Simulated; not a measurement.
# Fe2Li2O6B2, RPBE: a self-consistent calculation at fixed positions

Program: an electronic-structure code (development build), plane waves with its own PAW datasets. The cell is a known structure type with other elements put in, at an estimated volume. It was generated, and needn't be a real material.

## Input

Lengths are in Å, energies in eV and positions fractional. Keys for the starting density, mixing and convergence are left out.

```yaml
crystal:
  lattice:
    - [4.67728555, 0.0, 0.0]
    - [2.33864277, -4.10554902, 0.0]
    - [0.86872145, 0.0, -5.08426178]
  atoms:
    - { symbol: Fe, position: [0.0, 0.0, 0.0], spin: 4.0 }
    - { symbol: Fe, position: [0.0, 0.0, 0.5], spin: 4.0 }
    - { symbol: Li, position: [0.336, 0.328, 0.75] }
    - { symbol: Li, position: [0.664, 0.672, 0.25] }
    - { symbol: O, position: [0.81533, 0.82252, 0.79396] }
    - { symbol: O, position: [0.36215, 0.82252, 0.70604] }
    - { symbol: O, position: [0.18467, 0.17748, 0.20604] }
    - { symbol: O, position: [0.63785, 0.17748, 0.29396] }
    - { symbol: O, position: [0.8206, 0.3588, 0.75] }
    - { symbol: O, position: [0.1794, 0.6412, 0.25] }
    - { symbol: B, position: [0.6698, 0.6604, 0.75] }
    - { symbol: B, position: [0.3302, 0.3396, 0.25] }
kpoints:
  mp_grid: { grid: [5, 5, 4], shift: [0.0, 0.0, 0.5] }
magnetization:
  spin_polarized: true
scf:
  occupations: { method: fermi_dirac }
hamiltonian:
  pseudopotentials: { kind: paw }
  xc: rpbe
basis:
  ecutwfc: 420
```

## Result

- Free energy: -13111.8871 eV per cell, -1092.6573 eV per atom (its zero depends on the PAW datasets)
- Energy extrapolated to zero smearing: -13111.8136 eV per cell
- Valence electrons: 80
- k-points at the start of the run: 30
- Spin: collinear
- Total spin moment of the cell: about 8.0 μB

Electrons near each atom are the smooth valence density's integral over a sphere (radii in Å: Fe 1.40, Li 1.40, O 0.95, B 1.15). The spheres may overlap, only waves up to 11 Å⁻¹ are summed, and the values aren't ionic charges. The spin moments are the program's own, from other spheres that don't overlap.

| Atom | Electrons | Spin moment, μB |
|---|---|---|
| Fe 1 | 16.67 | 3.23 |
| Fe 2 | 16.67 | 3.23 |
| Li 3 | 2.73 | 0.00 |
| Li 4 | 2.73 | 0.00 |
| O 5 | 6.06 | 0.09 |
| O 6 | 6.06 | 0.09 |
| O 7 | 6.06 | 0.09 |
| O 8 | 6.06 | 0.09 |
| O 9 | 6.13 | 0.08 |
| O 10 | 6.13 | 0.08 |
| B 11 | 6.81 | 0.02 |
| B 12 | 6.81 | 0.02 |

Long-wave Fourier components of the smooth valence density, as the integral over the cell of the density times exp(-iG·r), in electrons:

| h k l | d, Å | Re | Im |
|---|---|---|---|
| 0 1 0 | 4.106 | 24.8 | 0.00 |
| 1 1 0 | 4.020 | 23.9 | 0.00 |
| 1 0 0 | 4.020 | 23.9 | 0.00 |
| 1 0 1 | 3.406 | -6.66 | 0.00 |
| 1 1 1 | 3.406 | 6.66 | 0.00 |
| 0 1 1 | 3.194 | -7.90 | 0.00 |
| 0 1 -1 | 3.194 | 7.90 | 0.00 |
| 1 0 -1 | 2.950 | 11.1 | 0.00 |
| 1 1 -1 | 2.950 | -11.1 | 0.00 |
| 0 0 2 | 2.542 | -6.59 | 0.00 |
| 1 2 0 | 2.353 | 17.0 | 0.00 |
| 1 -1 0 | 2.353 | 17.0 | 0.00 |
| 1 0 2 | 2.307 | 13.6 | 0.00 |
| 1 1 2 | 2.307 | 13.6 | 0.00 |

This state isn't known to be the ground state.
